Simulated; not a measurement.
# Pd4Tm2In2, PBE: a self-consistent calculation at fixed positions

Program: an electronic-structure code (development build), plane waves with its own PAW datasets. The cell is disordered. It was generated, and needn't be a real material.

## Input

Lengths are in Å, energies in eV and positions fractional. Keys for the starting density, mixing and convergence are left out.

```yaml
crystal:
  lattice:
    - [4.654759, 0.130691, 0.715951]
    - [0.293506, 6.225805, -0.069852]
    - [-0.923577, -0.40544, 5.987544]
  atoms:
    - { symbol: Pd, position: [0.925334, 0.780597, 0.621496] }
    - { symbol: Pd, position: [0.123831, 0.755599, 0.029334] }
    - { symbol: Pd, position: [0.479569, 0.046726, 0.75171] }
    - { symbol: Pd, position: [0.643042, 0.953197, 0.199058] }
    - { symbol: Tm, position: [0.444321, 0.570274, 0.39802] }
    - { symbol: Tm, position: [0.975365, 0.235134, 0.523277] }
    - { symbol: In, position: [0.070026, 0.27915, 0.042507] }
    - { symbol: In, position: [0.557346, 0.450954, 0.917142] }
kpoints:
  mp_grid: { grid: [4, 3, 3], shift: [0.0, 0.0, 0.5] }
magnetization:
  spin_polarized: false
scf:
  occupations: { method: fermi_dirac }
  lower_state_search: "off"
hamiltonian:
  pseudopotentials: { kind: paw }
  xc: pbe
basis:
  ecutwfc: 420
```

## Result

- Free energy: -64911.4482 eV per cell, -8113.9310 eV per atom (its zero depends on the PAW datasets)
- Energy extrapolated to zero smearing: -64911.0261 eV per cell
- Valence electrons: 144
- k-points at the start of the run: 19
- Spin: not polarised

Electrons near each atom are the smooth valence density's integral over a sphere (radii in Å: Pd 1.40, Tm 1.40, In 1.40). The spheres may overlap, only waves up to 11 Å⁻¹ are summed, and the values aren't ionic charges.

| Atom | Electrons |
|---|---|
| Pd 1 | 17.19 |
| Pd 2 | 17.17 |
| Pd 3 | 17.19 |
| Pd 4 | 17.10 |
| Tm 5 | 20.90 |
| Tm 6 | 20.90 |
| In 7 | 11.58 |
| In 8 | 11.62 |

Long-wave Fourier components of the smooth valence density, as its integral over the cell times exp(-iG·r), in electrons:

| h k l | d, Å | Re | Im |
|---|---|---|---|
| 0 1 0 | 6.194 | 5.27 | 5.98 |
| 0 0 1 | 6.050 | -6.87 | 2.30 |
| 1 0 0 | 4.699 | 0.47 | 1.71 |
| 0 1 -1 | 4.524 | -2.56 | -3.38 |
| 0 1 1 | 4.155 | 12.3 | 14.0 |
| 1 1 0 | 3.882 | 7.24 | 5.99 |
| 1 0 1 | 3.718 | -6.21 | -2.01 |
| 1 0 -1 | 3.704 | -4.68 | -16.4 |
| 1 -1 0 | 3.619 | 2.35 | 19.3 |
| 1 1 -1 | 3.344 | -4.57 | 23.0 |
| 1 1 1 | 3.195 | -8.73 | 1.83 |
| 1 -1 1 | 3.180 | 14.0 | -25.1 |
| 0 2 0 | 3.097 | -9.67 | -2.95 |
| 1 -1 -1 | 3.036 | -44.4 | -15.6 |

This state isn't known to be the ground state.
